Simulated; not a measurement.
# Sc4Sn4Mg2, a composed functional: a self-consistent calculation at fixed positions

Program: an electronic-structure code (development build), plane waves with its own PAW datasets. The cell is a known structure type with other elements put in, then strained and with its atoms displaced. It was generated, and needn't be a real material.

## Input

Lengths are in Å, energies in eV and positions fractional. Keys for the starting density, mixing and convergence are left out.

```yaml
crystal:
  lattice:
    - [7.645561, 0.374968, 0.203433]
    - [0.374968, 7.434987, -0.22167]
    - [0.111316, -0.121295, 4.164581]
  atoms:
    - { symbol: Sc, position: [0.171299, 0.667184, 0.528771] }
    - { symbol: Sc, position: [0.343852, 0.182042, 0.485268] }
    - { symbol: Sc, position: [0.817253, 0.340717, 0.469992] }
    - { symbol: Sc, position: [0.651235, 0.811899, 0.483863] }
    - { symbol: Sn, position: [0.3644, 0.851992, 0.000522] }
    - { symbol: Sn, position: [0.134939, 0.376648, 0.995924] }
    - { symbol: Sn, position: [0.633334, 0.078113, 0.991591] }
    - { symbol: Sn, position: [0.905637, 0.637777, 0.04546] }
    - { symbol: Mg, position: [0.012988, 0.009469, 0.952311] }
    - { symbol: Mg, position: [0.4951, 0.475759, 0.959185] }
kpoints:
  mp_grid: { grid: [3, 3, 4], shift: [0.5, 0.5, 0.0] }
magnetization:
  spin_polarized: false
scf:
  occupations: { method: fermi_dirac }
  lower_state_search: "off"
hamiltonian:
  pseudopotentials: { kind: paw }
  xc: { exchange: r2scan, correlation: pbesol }
basis:
  ecutwfc: 500
```

## Result

- Free energy: -36627.3063 eV per cell, -3662.7306 eV per atom (its zero depends on the PAW datasets)
- Energy extrapolated to zero smearing: -36627.2334 eV per cell
- Valence electrons: 120
- k-points at the start of the run: 19
- Spin: not polarised

Electrons near each atom are the smooth valence density's integral over a sphere (radii in Å: Sc 1.40, Sn 1.40, Mg 1.40). The spheres may overlap, only waves up to 11 Å⁻¹ are summed, and the values aren't ionic charges.

| Atom | Electrons |
|---|---|
| Sc 1 | 9.47 |
| Sc 2 | 9.42 |
| Sc 3 | 9.30 |
| Sc 4 | 9.50 |
| Sn 5 | 12.51 |
| Sn 6 | 12.63 |
| Sn 7 | 12.51 |
| Sn 8 | 12.61 |
| Mg 9 | 8.87 |
| Mg 10 | 8.88 |

Long-wave Fourier components of the smooth valence density, as its integral over the cell times exp(-iG·r), in electrons:

| h k l | d, Å | Re | Im |
|---|---|---|---|
| 1 0 0 | 7.608 | -0.47 | -3.47 |
| 0 1 0 | 7.397 | -0.81 | 3.43 |
| 1 1 0 | 5.595 | -14.1 | 3.85 |
| 1 -1 0 | 5.053 | -13.5 | 2.48 |
| 0 0 1 | 4.154 | 25.0 | 0.70 |
| 2 0 0 | 3.804 | 1.32 | -2.38 |
| 1 0 1 | 3.738 | 7.22 | -4.31 |
| 0 1 -1 | 3.723 | 2.40 | -0.28 |
| 0 2 0 | 3.699 | -0.51 | 2.72 |
| 1 0 -1 | 3.560 | -0.92 | -1.80 |
| 2 1 0 | 3.532 | -3.75 | -0.88 |
| 0 1 1 | 3.528 | 3.61 | 3.35 |
| 1 2 0 | 3.468 | 4.97 | -1.23 |
| 1 -1 1 | 3.345 | -0.38 | 7.21 |

This state isn't known to be the ground state.
